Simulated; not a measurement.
# N5Zn5Li5, a composed functional: a self-consistent calculation at fixed positions

Program: an electronic-structure code (development build), plane waves with its own PAW datasets. The cell is a slab in vacuum. It was generated, and needn't be a real material.

## Input

Lengths are in Å, energies in eV and positions fractional. Keys for the starting density, mixing and convergence are left out.

```yaml
crystal:
  lattice:
    - [3.485943, 0.0, 0.0]
    - [1.748717, -5.779489, 0.0]
    - [0.0, 0.0, 23.69527747]
  atoms:
    - { symbol: "N", position: [0.121956, 0.230585, 0.36587699] }
    - { symbol: "N", position: [0.399833, 0.684326, 0.43039524] }
    - { symbol: "N", position: [0.713947, 0.110088, 0.5007219] }
    - { symbol: "N", position: [0.910731, 0.590956, 0.56359369] }
    - { symbol: "N", position: [0.181937, 0.036699, 0.62382434] }
    - { symbol: Zn, position: [0.997103, 0.598909, 0.38803809] }
    - { symbol: Zn, position: [0.226723, 0.049044, 0.45904651] }
    - { symbol: Zn, position: [0.494307, 0.505274, 0.50423693] }
    - { symbol: Zn, position: [0.752994, 0.959024, 0.5721778] }
    - { symbol: Zn, position: [0.094629, 0.4221, 0.64127873] }
    - { symbol: Li, position: [0.344766, 0.849381, 0.35872127] }
    - { symbol: Li, position: [0.572916, 0.322476, 0.42060568] }
    - { symbol: Li, position: [0.87075, 0.772274, 0.48626534] }
    - { symbol: Li, position: [0.160328, 0.245482, 0.55183826] }
    - { symbol: Li, position: [0.382236, 0.693239, 0.60941805] }
kpoints:
  mp_grid: { grid: [5, 3, 1], shift: [0.5, 0.5, 0.0] }
magnetization:
  spin_polarized: false
scf:
  occupations: { method: cold, width: 0.0291 }
  lower_state_search: "off"
hamiltonian:
  pseudopotentials: { kind: paw }
  xc: { exchange: { b88: 0.51, pbe: 0.49 }, correlation: pbesol }
efield:
  axis: 3
  dipole_correction: true
basis:
  ecutwfc: 420
```

## Result

- Free energy: -19596.4821 eV per cell, -1306.4321 eV per atom (its zero depends on the PAW datasets)
- Energy extrapolated to zero smearing: -19596.4823 eV per cell
- Valence electrons: 100
- k-points at the start of the run: 8
- Spin: not polarised

Electrons near each atom are the smooth valence density's integral over a sphere (radii in Å: N 1.02, Zn 1.40, Li 1.40). The spheres may overlap, only waves up to 11 Å⁻¹ are summed, and the values aren't ionic charges.

| Atom | Electrons |
|---|---|
| N 1 | 4.44 |
| N 2 | 4.87 |
| N 3 | 4.89 |
| N 4 | 4.76 |
| N 5 | 4.57 |
| Zn 6 | 11.58 |
| Zn 7 | 11.63 |
| Zn 8 | 11.48 |
| Zn 9 | 11.82 |
| Zn 10 | 11.08 |
| Li 11 | 3.07 |
| Li 12 | 3.43 |
| Li 13 | 3.72 |
| Li 14 | 3.59 |
| Li 15 | 3.40 |

Long-wave Fourier components of the smooth valence density, as its integral over the cell times exp(-iG·r), in electrons:

| h k l | d, Å | Re | Im |
|---|---|---|---|
| 0 0 1 | 23.695 | -84.1 | 2.54 |
| 0 0 2 | 11.848 | 46.0 | -2.66 |
| 0 0 3 | 7.898 | -6.97 | 0.19 |
| 0 0 4 | 5.924 | -14.5 | 2.76 |
| 0 1 0 | 5.779 | -5.23 | 0.93 |
| 0 1 1 | 5.615 | 6.13 | -0.63 |
| 0 1 -1 | 5.615 | -1.38 | -2.68 |
| 0 1 2 | 5.194 | -0.75 | -0.62 |
| 0 1 -2 | 5.194 | 8.56 | 5.85 |
| 0 0 5 | 4.739 | 13.9 | -3.73 |
| 0 1 3 | 4.664 | -6.59 | 4.15 |
| 0 1 -3 | 4.664 | -10.4 | -7.15 |
| 0 1 4 | 4.137 | 10.1 | -7.97 |
| 0 1 -4 | 4.137 | 4.78 | 2.78 |

This state isn't known to be the ground state.
